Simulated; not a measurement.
# Te2SnV2O10, PBE: a self-consistent calculation at fixed positions

Program: an electronic-structure code (development build), plane waves with its own PAW datasets. The cell is a known structure type with other elements put in, then strained and with its atoms displaced. It was generated, and needn't be a real material.

## Input

Lengths are in Å, energies in eV and positions fractional. Keys for the starting density, mixing and convergence are left out.

```yaml
crystal:
  lattice:
    - [4.789488, 0.003527, -0.005673]
    - [1.970475, 6.054428, 8.7e-05]
    - [2.289422, -0.099107, 6.133704]
  atoms:
    - { symbol: Te, position: [0.290462, 0.908658, 0.222438] }
    - { symbol: Te, position: [0.727765, 0.096907, 0.769389] }
    - { symbol: Sn, position: [0.003811, 0.49783, 0.994191] }
    - { symbol: V, position: [0.348303, 0.391806, 0.372893] }
    - { symbol: V, position: [0.651423, 0.606524, 0.620136] }
    - { symbol: O, position: [0.409775, 0.672728, 0.427281] }
    - { symbol: O, position: [0.600616, 0.329212, 0.574808] }
    - { symbol: O, position: [0.708677, 0.824077, 0.03934] }
    - { symbol: O, position: [0.300798, 0.165785, 0.961367] }
    - { symbol: O, position: [0.280391, 0.117816, 0.409101] }
    - { symbol: O, position: [0.702561, 0.877573, 0.582027] }
    - { symbol: O, position: [0.673791, 0.352093, 0.134683] }
    - { symbol: O, position: [0.334868, 0.658418, 0.85848] }
    - { symbol: O, position: [0.053729, 0.52551, 0.283227] }
    - { symbol: O, position: [0.959807, 0.471796, 0.713487] }
kpoints:
  mp_grid: { grid: [4, 3, 3], shift: [0.5, 0.5, 0.0] }
magnetization:
  spin_polarized: false
scf:
  occupations: { method: cold, width: 0.0858 }
  lower_state_search: "off"
hamiltonian:
  pseudopotentials: { kind: paw }
  xc: pbe
total_charge: 2
basis:
  ecutwfc: 420
```

## Result

- Free energy: -31503.9757 eV per cell, -2100.2650 eV per atom (its zero depends on the PAW datasets)
- Energy extrapolated to zero smearing: -31503.9757 eV per cell
- Valence electrons: 130
- k-points at the start of the run: 18
- Spin: not polarised

Electrons near each atom are the smooth valence density's integral over a sphere (radii in Å: Te 1.40, Sn 1.40, V 1.40, O 0.95). The spheres may overlap, only waves up to 11 Å⁻¹ are summed, and the values aren't ionic charges.

| Atom | Electrons |
|---|---|
| Te 1 | 14.48 |
| Te 2 | 14.21 |
| Sn 3 | 12.74 |
| V 4 | 13.91 |
| V 5 | 14.08 |
| O 6 | 5.74 |
| O 7 | 5.77 |
| O 8 | 5.75 |
| O 9 | 5.72 |
| O 10 | 5.74 |
| O 11 | 5.67 |
| O 12 | 5.69 |
| O 13 | 5.68 |
| O 14 | 5.78 |
| O 15 | 5.78 |

Long-wave Fourier components of the smooth valence density, as its integral over the cell times exp(-iG·r), in electrons:

| h k l | d, Å | Re | Im |
|---|---|---|---|
| 0 0 1 | 6.136 | -4.27 | 0.09 |
| 0 1 0 | 6.052 | -16.1 | -0.15 |
| 0 1 -1 | 4.344 | 2.90 | 0.37 |
| 1 0 0 | 4.286 | -15.0 | -0.05 |
| 0 1 1 | 4.275 | 6.80 | -0.48 |
| 1 0 1 | 4.251 | -15.9 | 0.50 |
| 1 1 0 | 4.124 | -10.7 | -1.86 |
| 1 1 1 | 4.063 | -17.4 | 1.57 |
| 1 -1 0 | 3.091 | -8.61 | 1.00 |
| 1 -1 1 | 3.091 | -32.3 | -1.48 |
| 0 0 2 | 3.068 | -1.66 | -0.44 |
| 1 0 -1 | 3.062 | 44.4 | -1.82 |
| 0 2 0 | 3.026 | 14.7 | 0.16 |
| 1 0 2 | 3.024 | 29.0 | 1.99 |

This state isn't known to be the ground state.
